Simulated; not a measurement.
# Hf4Te4Ge4, r2SCAN: a self-consistent calculation at fixed positions

Program: an electronic-structure code (development build), plane waves with its own PAW datasets. The cell is a slab in vacuum. It was generated, and needn't be a real material.

## Input

Lengths are in Å, energies in eV and positions fractional. Keys for the starting density, mixing and convergence are left out.

```yaml
crystal:
  lattice:
    - [3.918721, 0.0, 0.0]
    - [0.123014, 8.535578, 0.0]
    - [0.0, 0.0, 22.96959295]
  atoms:
    - { symbol: Hf, position: [0.459967, 0.249564, 0.37507676] }
    - { symbol: Hf, position: [0.512164, 0.250791, 0.54829055] }
    - { symbol: Hf, position: [0.028516, 0.771833, 0.45667913] }
    - { symbol: Hf, position: [0.005161, 0.792467, 0.62742622] }
    - { symbol: Te, position: [0.521558, 0.618185, 0.37005445] }
    - { symbol: Te, position: [0.524493, 0.642123, 0.54208895] }
    - { symbol: Te, position: [0.018077, 0.400062, 0.45487462] }
    - { symbol: Te, position: [0.018723, 0.413334, 0.62527462] }
    - { symbol: Ge, position: [0.017216, 0.998441, 0.37270394] }
    - { symbol: Ge, position: [0.989431, 0.021784, 0.54093811] }
    - { symbol: Ge, position: [0.520535, 0.006917, 0.45572317] }
    - { symbol: Ge, position: [0.543815, 0.023949, 0.62994555] }
kpoints:
  mp_grid: { grid: [5, 2, 1], shift: [0.0, 0.0, 0.0] }
magnetization:
  spin_polarized: false
scf:
  occupations: { method: fermi_dirac }
  lower_state_search: "off"
hamiltonian:
  pseudopotentials: { kind: paw }
  xc: r2scan
efield:
  axis: 3
  dipole_correction: true
  amplitude: -0.3
basis:
  ecutwfc: 500
```

## Result

- Free energy: -108125.2171 eV per cell, -9010.4348 eV per atom (its zero depends on the PAW datasets)
- Energy extrapolated to zero smearing: -108125.1107 eV per cell
- Valence electrons: 224
- k-points at the start of the run: 6
- Spin: not polarised

Electrons near each atom are the smooth valence density's integral over a sphere (radii in Å: Hf 1.40, Te 1.40, Ge 1.40). The spheres may overlap, only waves up to 11 Å⁻¹ are summed, and the values aren't ionic charges.

| Atom | Electrons |
|---|---|
| Hf 1 | 23.77 |
| Hf 2 | 23.87 |
| Hf 3 | 23.89 |
| Hf 4 | 23.77 |
| Te 5 | 14.10 |
| Te 6 | 14.21 |
| Te 7 | 14.19 |
| Te 8 | 14.13 |
| Ge 9 | 12.88 |
| Ge 10 | 13.11 |
| Ge 11 | 13.08 |
| Ge 12 | 12.96 |

Long-wave Fourier components of the smooth valence density, as the integral over the cell of the density times exp(-iG·r), in electrons:

| h k l | d, Å | Re | Im |
|---|---|---|---|
| 0 0 1 | 22.970 | -184 | 0.43 |
| 0 0 2 | 11.485 | 88.7 | -0.40 |
| 0 1 0 | 8.536 | 17.6 | -0.15 |
| 0 1 1 | 8.001 | -25.2 | 3.48 |
| 0 1 -1 | 8.001 | -3.64 | -3.01 |
| 0 0 3 | 7.657 | 6.78 | -0.08 |
| 0 1 2 | 6.851 | 17.7 | -3.77 |
| 0 1 -2 | 6.851 | -4.40 | 3.66 |
| 0 0 4 | 5.742 | -54.6 | 0.58 |
| 0 1 3 | 5.699 | 3.72 | -0.28 |
| 0 1 -3 | 5.699 | -1.49 | -2.09 |
| 0 1 4 | 4.764 | -29.0 | 6.63 |
| 0 1 -4 | 4.764 | 19.6 | 0.47 |
| 0 0 5 | 4.594 | 44.1 | -0.70 |

This state isn't known to be the ground state.
